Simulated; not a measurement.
# Lu2Cl2O2, PBE: a self-consistent calculation at fixed positions

Program: an electronic-structure code (development build), plane waves with its own PAW datasets. The cell is a known structure type with other elements put in, then strained and with its atoms displaced. It was generated, and needn't be a real material.

## Input

Lengths are in Å, energies in eV and positions fractional. Keys for the starting density, mixing and convergence are left out.

```yaml
crystal:
  lattice:
    - [3.672358, -0.039584, -0.073419]
    - [-0.039584, 3.713429, -0.010926]
    - [-0.162923, -0.024246, 8.452227]
  atoms:
    - { symbol: Lu, position: [0.764356, 0.750632, 0.381546] }
    - { symbol: Lu, position: [0.254053, 0.216939, 0.633929] }
    - { symbol: Cl, position: [0.239837, 0.291223, 0.156153] }
    - { symbol: Cl, position: [0.78001, 0.753644, 0.828546] }
    - { symbol: O, position: [0.748578, 0.276265, 0.491972] }
    - { symbol: O, position: [0.248956, 0.747873, 0.490341] }
kpoints:
  mp_grid: { grid: [5, 5, 2], shift: [0.5, 0.0, 0.0] }
magnetization:
  spin_polarized: false
scf:
  occupations: { method: fermi_dirac }
  lower_state_search: "off"
hamiltonian:
  pseudopotentials: { kind: paw }
  xc: pbe
basis:
  ecutwfc: 420
```

## Result

- Free energy: -32770.4891 eV per cell, -5461.7482 eV per atom (its zero depends on the PAW datasets)
- Energy extrapolated to zero smearing: -32770.4891 eV per cell
- Valence electrons: 76
- k-points at the start of the run: 26
- Spin: not polarised

Electrons near each atom are the smooth valence density's integral over a sphere (radii in Å: Lu 1.40, Cl 1.28, O 0.95). The spheres may overlap, only waves up to 11 Å⁻¹ are summed, and the values aren't ionic charges.

| Atom | Electrons |
|---|---|
| Lu 1 | 23.43 |
| Lu 2 | 23.01 |
| Cl 3 | 6.17 |
| Cl 4 | 6.18 |
| O 5 | 5.86 |
| O 6 | 5.88 |

Long-wave Fourier components of the smooth valence density, as its integral over the cell times exp(-iG·r), in electrons:

| h k l | d, Å | Re | Im |
|---|---|---|---|
| 0 0 1 | 8.447 | -37.8 | 1.17 |
| 0 0 2 | 4.224 | 5.45 | 0.72 |
| 0 1 0 | 3.713 | 2.05 | 0.64 |
| 1 0 0 | 3.670 | 2.35 | -0.13 |
| 1 0 -1 | 3.415 | -19.3 | -0.65 |
| 0 1 -1 | 3.407 | -21.1 | -5.72 |
| 0 1 1 | 3.391 | 16.5 | 1.89 |
| 1 0 1 | 3.318 | 18.4 | -2.60 |
| 1 0 -2 | 2.826 | 38.3 | 0.50 |
| 0 0 3 | 2.816 | 8.85 | -5.92 |
| 0 1 -2 | 2.797 | 37.2 | 5.21 |
| 0 1 2 | 2.780 | -38.7 | 0.06 |
| 1 0 2 | 2.718 | -37.6 | 4.82 |
| 1 -1 0 | 2.639 | 28.4 | -5.29 |

This state isn't known to be the ground state.
